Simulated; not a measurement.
# PdBr4I2, r2SCAN: a self-consistent calculation at fixed positions

Program: an electronic-structure code (development build), plane waves with its own PAW datasets. The cell is a known structure type with other elements put in, at an estimated volume. It was generated, and needn't be a real material.

## Input

Lengths are in Å, energies in eV and positions fractional. Keys for the starting density, mixing and convergence are left out.

```yaml
crystal:
  lattice:
    - [7.41219906, 0.0, 0.0]
    - [0.0, 7.41219906, 0.0]
    - [0.0, 0.0, 4.31064089]
  atoms:
    - { symbol: Pd, position: [0.0, 0.0, 0.0] }
    - { symbol: Br, position: [0.23, 0.23, 0.0] }
    - { symbol: Br, position: [0.77, 0.23, 0.0] }
    - { symbol: Br, position: [0.77, 0.77, 0.0] }
    - { symbol: Br, position: [0.23, 0.77, 0.0] }
    - { symbol: I, position: [0.5, 0.0, 0.5] }
    - { symbol: I, position: [0.0, 0.5, 0.5] }
kpoints:
  mp_grid: { grid: [3, 3, 4], shift: [0.0, 0.0, 0.0] }
magnetization:
  spin_polarized: false
scf:
  occupations: { method: methfessel_paxton, width: 0.0928 }
  lower_state_search: "off"
hamiltonian:
  pseudopotentials: { kind: paw }
  xc: r2scan
basis:
  ecutwfc: 500
```

## Result

- Free energy: -33212.4341 eV per cell, -4744.6334 eV per atom (its zero depends on the PAW datasets)
- Energy extrapolated to zero smearing: -33212.4343 eV per cell
- Valence electrons: 80
- k-points at the start of the run: 9
- Spin: not polarised

Electrons near each atom are the smooth valence density's integral over a sphere (radii in Å: Pd 1.40, Br 1.40, I 1.40). The spheres may overlap, only waves up to 11 Å⁻¹ are summed, and the values aren't ionic charges.

| Atom | Electrons |
|---|---|
| Pd 1 | 17.36 |
| Br 2 | 6.02 |
| Br 3 | 6.02 |
| Br 4 | 6.02 |
| Br 5 | 6.02 |
| I 6 | 14.88 |
| I 7 | 14.88 |

Long-wave Fourier components of the smooth valence density, as its integral over the cell times exp(-iG·r), in electrons:

| h k l | d, Å | Re | Im |
|---|---|---|---|
| 0 1 0 | 7.412 | 19.6 | 0.00 |
| 1 0 0 | 7.412 | 19.6 | 0.00 |
| 1 1 0 | 5.241 | -12.3 | 0.00 |
| 1 -1 0 | 5.241 | -12.3 | 0.00 |
| 0 0 1 | 4.311 | 6.50 | 0.00 |
| 0 1 1 | 3.726 | 15.3 | 0.00 |
| 0 1 -1 | 3.726 | 15.3 | 0.00 |
| 1 0 1 | 3.726 | 15.3 | 0.00 |
| 1 0 -1 | 3.726 | 15.3 | 0.00 |
| 0 2 0 | 3.706 | 21.8 | 0.00 |
| 2 0 0 | 3.706 | 21.8 | 0.00 |
| 1 1 1 | 3.329 | 34.5 | 0.00 |
| 1 1 -1 | 3.329 | 34.5 | 0.00 |
| 1 -1 1 | 3.329 | 34.5 | 0.00 |

This state isn't known to be the ground state.
